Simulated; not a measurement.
# As8Ba2Cu2, PBE: a self-consistent calculation at fixed positions

Program: an electronic-structure code (development build), plane waves with its own PAW datasets. The cell is a slab in vacuum. It was generated, and needn't be a real material.

## Input

Lengths are in Å, energies in eV and positions fractional. Keys for the starting density, mixing and convergence are left out.

```yaml
crystal:
  lattice:
    - [8.420051, 0.0, 0.0]
    - [1.30533, -4.808953, 0.0]
    - [0.0, 0.0, 13.889314]
  atoms:
    - { symbol: As, position: [0.147858, 0.916866, 0.276893] }
    - { symbol: As, position: [0.874517, 0.054231, 0.045847] }
    - { symbol: As, position: [0.047749, 0.450884, 0.146871] }
    - { symbol: As, position: [0.966427, 0.515028, 0.364565] }
    - { symbol: As, position: [0.408462, 0.291271, 0.171418] }
    - { symbol: As, position: [0.595055, 0.722658, 0.415259] }
    - { symbol: As, position: [0.34068, 0.335295, 0.407575] }
    - { symbol: As, position: [0.659928, 0.649294, 0.179725] }
    - { symbol: Ba, position: [0.728781, 0.103397, 0.299003] }
    - { symbol: Ba, position: [0.283204, 0.858619, 0.05277] }
    - { symbol: Cu, position: [0.191541, 0.397072, 0.276755] }
    - { symbol: Cu, position: [0.83607, 0.629849, 0.060233] }
kpoints:
  mp_grid: { grid: [3, 4, 1], shift: [0.0, 0.5, 0.0] }
magnetization:
  spin_polarized: false
scf:
  occupations: { method: fermi_dirac }
  lower_state_search: "off"
hamiltonian:
  pseudopotentials: { kind: paw }
  xc: pbe
basis:
  ecutwfc: 420
```

## Result

- Free energy: -63994.1268 eV per cell, -5332.8439 eV per atom (its zero depends on the PAW datasets)
- Energy extrapolated to zero smearing: -63993.9852 eV per cell
- Valence electrons: 178
- k-points at the start of the run: 6
- Spin: not polarised

Electrons near each atom are the smooth valence density's integral over a sphere (radii in Å: As 1.40, Ba 1.40, Cu 1.40). The spheres may overlap, only waves up to 11 Å⁻¹ are summed, and the values aren't ionic charges.

| Atom | Electrons |
|---|---|
| As 1 | 13.81 |
| As 2 | 13.90 |
| As 3 | 14.27 |
| As 4 | 13.92 |
| As 5 | 13.98 |
| As 6 | 13.68 |
| As 7 | 13.78 |
| As 8 | 13.96 |
| Ba 9 | 7.48 |
| Ba 10 | 7.39 |
| Cu 11 | 19.56 |
| Cu 12 | 19.00 |

Long-wave Fourier components of the smooth valence density, as its integral over the cell times exp(-iG·r), in electrons:

| h k l | d, Å | Re | Im |
|---|---|---|---|
| 0 0 1 | 13.889 | 19.3 | -120 |
| 1 0 0 | 8.126 | 20.1 | -3.22 |
| 1 0 1 | 7.014 | 7.13 | 6.04 |
| 1 0 -1 | 7.014 | 34.4 | 31.8 |
| 0 0 2 | 6.945 | -15.3 | -6.98 |
| 1 0 2 | 5.279 | 13.7 | 22.9 |
| 1 0 -2 | 5.279 | -17.4 | 36.3 |
| 0 1 0 | 4.809 | -37.1 | 2.14 |
| 1 1 0 | 4.715 | -45.1 | 4.92 |
| 0 0 3 | 4.630 | 14.1 | -32.5 |
| 0 1 1 | 4.544 | 0.87 | 37.4 |
| 0 1 -1 | 4.544 | 12.2 | -23.0 |
| 1 1 1 | 4.465 | 11.0 | 31.1 |
| 1 1 -1 | 4.465 | -2.10 | -36.1 |

This state isn't known to be the ground state.
